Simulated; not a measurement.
# HgO2Rb2, PBE: a self-consistent calculation at fixed positions

Program: an electronic-structure code (development build), plane waves with its own PAW datasets. The cell is disordered. It was generated, and needn't be a real material.

## Input

Lengths are in Å, energies in eV and positions fractional. Keys for the starting density, mixing and convergence are left out.

```yaml
crystal:
  lattice:
    - [5.343074, 1.392381, -0.356806]
    - [-0.751243, 4.687869, -0.168641]
    - [0.384018, -0.199387, 5.002411]
  atoms:
    - { symbol: Hg, position: [0.404206, 0.193566, 0.501532] }
    - { symbol: O, position: [0.968763, 0.179201, 0.004168] }
    - { symbol: O, position: [0.043521, 0.550571, 0.03011] }
    - { symbol: Rb, position: [0.540965, 0.563267, 0.031725] }
    - { symbol: Rb, position: [0.977504, 0.797043, 0.549853] }
kpoints:
  mp_grid: { grid: [3, 4, 4], shift: [0.0, 0.5, 0.5] }
magnetization:
  spin_polarized: false
scf:
  occupations: { method: fermi_dirac }
  lower_state_search: "off"
hamiltonian:
  pseudopotentials: { kind: paw }
  xc: pbe
basis:
  ecutwfc: 420
```

## Result

- Free energy: -21479.8328 eV per cell, -4295.9666 eV per atom (its zero depends on the PAW datasets)
- Energy extrapolated to zero smearing: -21479.8215 eV per cell
- Valence electrons: 50
- k-points at the start of the run: 24
- Spin: not polarised

Electrons near each atom are the smooth valence density's integral over a sphere (radii in Å: Hg 1.40, O 0.95, Rb 1.40). The spheres may overlap, only waves up to 11 Å⁻¹ are summed, and the values aren't ionic charges.

| Atom | Electrons |
|---|---|
| Hg 1 | 18.54 |
| O 2 | 5.33 |
| O 3 | 5.39 |
| Rb 4 | 7.51 |
| Rb 5 | 7.50 |

Long-wave Fourier components of the smooth valence density, as the integral over the cell of the density times exp(-iG·r), in electrons:

| h k l | d, Å | Re | Im |
|---|---|---|---|
| 1 0 0 | 5.506 | -2.86 | -7.44 |
| 0 0 1 | 5.002 | -5.37 | -0.34 |
| 0 1 0 | 4.710 | -1.12 | -10.1 |
| 1 1 0 | 3.767 | -8.05 | 9.40 |
| 1 0 1 | 3.718 | 11.6 | 9.92 |
| 1 0 -1 | 3.688 | 11.8 | 6.97 |
| 0 1 -1 | 3.588 | -12.7 | 5.53 |
| 1 -1 0 | 3.417 | 6.58 | -12.7 |
| 0 1 1 | 3.289 | -13.3 | 9.53 |
| 1 1 -1 | 3.106 | 13.9 | -15.4 |
| 1 1 1 | 2.920 | 10.3 | -14.3 |
| 1 -1 1 | 2.916 | -2.41 | 20.4 |
| 2 0 0 | 2.753 | 18.2 | 9.51 |
| 1 -1 -1 | 2.736 | -5.02 | 18.1 |

This state isn't known to be the ground state.
